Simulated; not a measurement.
# Bi2O6Al2, PBE: a self-consistent calculation at fixed positions

Program: an electronic-structure code (development build), plane waves with its own PAW datasets. The cell is strained, with displaced atoms. It was generated, and needn't be a real material.

## Input

Lengths are in Å, energies in eV and positions fractional. Keys for the starting density, mixing and convergence are left out.

```yaml
crystal:
  lattice:
    - [2.730783, 4.765218, -0.073206]
    - [-2.621383, 4.702056, -0.03739]
    - [-0.066213, -3.208789, 4.453502]
  atoms:
    - { symbol: Bi, position: [0.997052, 0.025701, 0.988947] }
    - { symbol: Bi, position: [0.501263, 0.516037, 0.516524] }
    - { symbol: O, position: [0.510774, 0.449161, 0.878863] }
    - { symbol: O, position: [0.970412, 0.434069, 0.841653] }
    - { symbol: O, position: [0.425265, 0.911407, 0.880192] }
    - { symbol: O, position: [0.44908, 0.944078, 0.399082] }
    - { symbol: O, position: [0.912864, 0.997849, 0.342719] }
    - { symbol: O, position: [0.978087, 0.44073, 0.33527] }
    - { symbol: Al, position: [0.224734, 0.197539, 0.619639] }
    - { symbol: Al, position: [0.742773, 0.692233, 0.171485] }
kpoints:
  mp_grid: { grid: [4, 4, 4], shift: [0.0, 0.5, 0.5] }
magnetization:
  spin_polarized: false
scf:
  occupations: { method: fermi_dirac }
  lower_state_search: "off"
hamiltonian:
  pseudopotentials: { kind: paw }
  xc: pbe
basis:
  ecutwfc: 420
```

## Result

- Free energy: -29275.8614 eV per cell, -2927.5861 eV per atom (its zero depends on the PAW datasets)
- Energy extrapolated to zero smearing: -29275.8614 eV per cell
- Valence electrons: 72
- k-points at the start of the run: 32
- Spin: not polarised

Electrons near each atom are the smooth valence density's integral over a sphere (radii in Å: Bi 1.40, O 0.95, Al 1.40). The spheres may overlap, only waves up to 11 Å⁻¹ are summed, and the values aren't ionic charges.

| Atom | Electrons |
|---|---|
| Bi 1 | 12.81 |
| Bi 2 | 12.91 |
| O 3 | 5.82 |
| O 4 | 5.76 |
| O 5 | 5.79 |
| O 6 | 5.81 |
| O 7 | 5.77 |
| O 8 | 5.96 |
| Al 9 | 3.76 |
| Al 10 | 4.54 |

Long-wave Fourier components of the smooth valence density, as its integral over the cell times exp(-iG·r), in electrons:

| h k l | d, Å | Re | Im |
|---|---|---|---|
| 1 1 -1 | 4.489 | -0.34 | -4.49 |
| 0 0 1 | 4.415 | 0.43 | 1.15 |
| 1 0 0 | 4.401 | 0.08 | 1.06 |
| 0 1 0 | 4.356 | -0.17 | -1.67 |
| 1 0 -1 | 3.878 | 10.0 | 7.53 |
| 1 1 0 | 3.808 | 11.5 | -12.0 |
| 0 1 -1 | 3.785 | 9.55 | 4.82 |
| 2 1 -1 | 2.745 | 5.85 | 0.99 |
| 1 1 -2 | 2.744 | 8.05 | 2.69 |
| 1 2 -1 | 2.690 | 7.02 | -1.41 |
| 0 1 1 | 2.690 | 8.49 | -8.04 |
| 1 0 1 | 2.679 | 11.7 | -7.01 |
| 1 -1 0 | 2.675 | 5.08 | 4.64 |
| 2 1 -2 | 2.360 | 6.87 | 5.00 |

This state isn't known to be the ground state.
